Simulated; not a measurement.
# SnTl2Cl6, PBE: a self-consistent calculation at fixed positions

Program: an electronic-structure code (development build), plane waves with its own PAW datasets. The cell matches entry 1010177 of the Crystallography Open Database, at 1.025 times its volume per atom.

## Input

Lengths are in Å, energies in eV and positions fractional. Keys for the starting density, mixing and convergence are left out.

```yaml
crystal:
  lattice:
    - [0.0, 5.02691, 5.02691]
    - [5.02691, 0.0, 5.02691]
    - [5.02691, 5.02691, 0.0]
  atoms:
    - { symbol: Sn, position: [0.0, 0.0, 0.0] }
    - { symbol: Tl, position: [0.25, 0.25, 0.25] }
    - { symbol: Tl, position: [0.75, 0.75, 0.75] }
    - { symbol: Cl, position: [0.76, 0.24, 0.24] }
    - { symbol: Cl, position: [0.24, 0.76, 0.24] }
    - { symbol: Cl, position: [0.24, 0.76, 0.76] }
    - { symbol: Cl, position: [0.76, 0.24, 0.76] }
    - { symbol: Cl, position: [0.24, 0.24, 0.76] }
    - { symbol: Cl, position: [0.76, 0.76, 0.24] }
kpoints:
  mp_grid: { grid: [3, 3, 3], shift: [0.0, 0.0, 0.0] }
magnetization:
  spin_polarized: false
scf:
  occupations: { method: fermi_dirac }
  lower_state_search: "off"
hamiltonian:
  pseudopotentials: { kind: paw }
  xc: pbe
basis:
  ecutwfc: 420
```

## Result

- Free energy: -35398.6624 eV per cell, -3933.1847 eV per atom (its zero depends on the PAW datasets)
- Energy extrapolated to zero smearing: -35398.6624 eV per cell
- Valence electrons: 82
- k-points at the start of the run: 4
- Spin: not polarised

Electrons near each atom are the smooth valence density's integral over a sphere (radii in Å: Sn 1.40, Tl 1.40, Cl 1.28). The spheres may overlap, only waves up to 11 Å⁻¹ are summed, and the values aren't ionic charges.

| Atom | Electrons |
|---|---|
| Sn 1 | 12.39 |
| Tl 2 | 11.07 |
| Tl 3 | 11.07 |
| Cl 4 | 6.22 |
| Cl 5 | 6.22 |
| Cl 6 | 6.22 |
| Cl 7 | 6.22 |
| Cl 8 | 6.22 |
| Cl 9 | 6.22 |

Long-wave Fourier components of the smooth valence density, as its integral over the cell times exp(-iG·r), in electrons:

| h k l | d, Å | Re | Im |
|---|---|---|---|
| 0 0 1 | 5.805 | 13.8 | 0.00 |
| 0 1 0 | 5.805 | 13.8 | 0.00 |
| 1 0 0 | 5.805 | 13.8 | 0.00 |
| 1 1 1 | 5.805 | 13.8 | 0.00 |
| 0 1 1 | 5.027 | 2.13 | 0.00 |
| 1 0 1 | 5.027 | 2.13 | 0.00 |
| 1 1 0 | 5.027 | 2.13 | 0.00 |
| 0 1 -1 | 3.555 | 16.7 | 0.00 |
| 1 0 -1 | 3.555 | 16.7 | 0.00 |
| 1 1 2 | 3.555 | 16.7 | 0.00 |
| 1 2 1 | 3.555 | 16.7 | 0.00 |
| 1 -1 0 | 3.555 | 16.7 | 0.00 |
| 2 1 1 | 3.555 | 16.7 | 0.00 |
| 0 1 2 | 3.031 | 7.65 | 0.00 |

This state isn't known to be the ground state.
